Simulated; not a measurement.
# HF6Li8, PBE: a self-consistent calculation at fixed positions

Program: an electronic-structure code (development build), plane waves with its own PAW datasets. The cell is a slab in vacuum. It was generated, and needn't be a real material.

## Input

Lengths are in Å, energies in eV and positions fractional. Keys for the starting density, mixing and convergence are left out.

```yaml
crystal:
  lattice:
    - [5.458814, 0.0, 0.0]
    - [-2.740865, 15.159579, 0.0]
    - [0.0, 0.0, 18.24895857]
  atoms:
    - { symbol: H, position: [0.875957, 0.763199, 0.51700484] }
    - { symbol: F, position: [0.372481, 0.073499, 0.47093135] }
    - { symbol: F, position: [0.933624, 0.160718, 0.53422] }
    - { symbol: F, position: [0.648772, 0.617252, 0.51239225] }
    - { symbol: F, position: [0.550487, 0.801313, 0.4721302] }
    - { symbol: F, position: [0.78547, 0.34705, 0.48999421] }
    - { symbol: F, position: [0.107146, 0.875378, 0.51783168] }
    - { symbol: Li, position: [0.374873, 0.635391, 0.47179294] }
    - { symbol: Li, position: [0.619845, 0.217296, 0.46578] }
    - { symbol: Li, position: [0.456662, 0.504798, 0.49006049] }
    - { symbol: Li, position: [0.713977, 0.055175, 0.50210185] }
    - { symbol: Li, position: [0.941999, 0.574932, 0.52862984] }
    - { symbol: Li, position: [0.497667, 0.371441, 0.46951123] }
    - { symbol: Li, position: [0.082736, 0.439307, 0.52457151] }
    - { symbol: Li, position: [0.731771, 0.924561, 0.51029494] }
kpoints:
  mp_grid: { grid: [4, 2, 1], shift: [0.5, 0.5, 0.0] }
magnetization:
  spin_polarized: false
scf:
  occupations: { method: fermi_dirac }
hamiltonian:
  pseudopotentials: { kind: paw }
  xc: pbe
efield:
  axis: 3
  dipole_correction: true
  amplitude: -0.254
basis:
  ecutwfc: 420
```

## Result

- Free energy: -6503.7750 eV per cell, -433.5850 eV per atom (its zero depends on the PAW datasets)
- Energy extrapolated to zero smearing: -6503.6974 eV per cell
- Valence electrons: 67
- k-points at the start of the run: 4
- Spin: not polarised

Electrons near each atom are the smooth valence density's integral over a sphere (radii in Å: H 0.66, F 0.96, Li 1.40). The spheres may overlap, only waves up to 11 Å⁻¹ are summed, and the values aren't ionic charges.

| Atom | Electrons |
|---|---|
| H 1 | 0.36 |
| F 2 | 6.62 |
| F 3 | 6.63 |
| F 4 | 6.71 |
| F 5 | 6.58 |
| F 6 | 6.69 |
| F 7 | 6.53 |
| Li 8 | 3.15 |
| Li 9 | 2.39 |
| Li 10 | 3.01 |
| Li 11 | 2.81 |
| Li 12 | 2.87 |
| Li 13 | 3.30 |
| Li 14 | 2.67 |
| Li 15 | 2.35 |

Long-wave Fourier components of the smooth valence density, as its integral over the cell times exp(-iG·r), in electrons:

| h k l | d, Å | Re | Im |
|---|---|---|---|
| 0 0 1 | 18.249 | -65.5 | -0.54 |
| 0 1 0 | 15.160 | 2.16 | 0.49 |
| 0 1 1 | 11.661 | -2.15 | -0.85 |
| 0 1 -1 | 11.661 | -1.99 | -0.32 |
| 0 0 2 | 9.124 | 61.4 | 1.04 |
| 0 1 2 | 7.818 | 1.97 | 1.33 |
| 0 1 -2 | 7.818 | 1.58 | 0.34 |
| 0 2 0 | 7.580 | -0.28 | -1.96 |
| 0 2 1 | 7.000 | 1.35 | 2.35 |
| 0 2 -1 | 7.000 | -0.91 | 1.22 |
| 0 0 3 | 6.083 | -55.2 | -1.47 |
| 0 2 2 | 5.830 | -2.19 | -2.42 |
| 0 2 -2 | 5.830 | 2.09 | -0.19 |
| 0 1 3 | 5.645 | -1.62 | -1.88 |

This state isn't known to be the ground state.
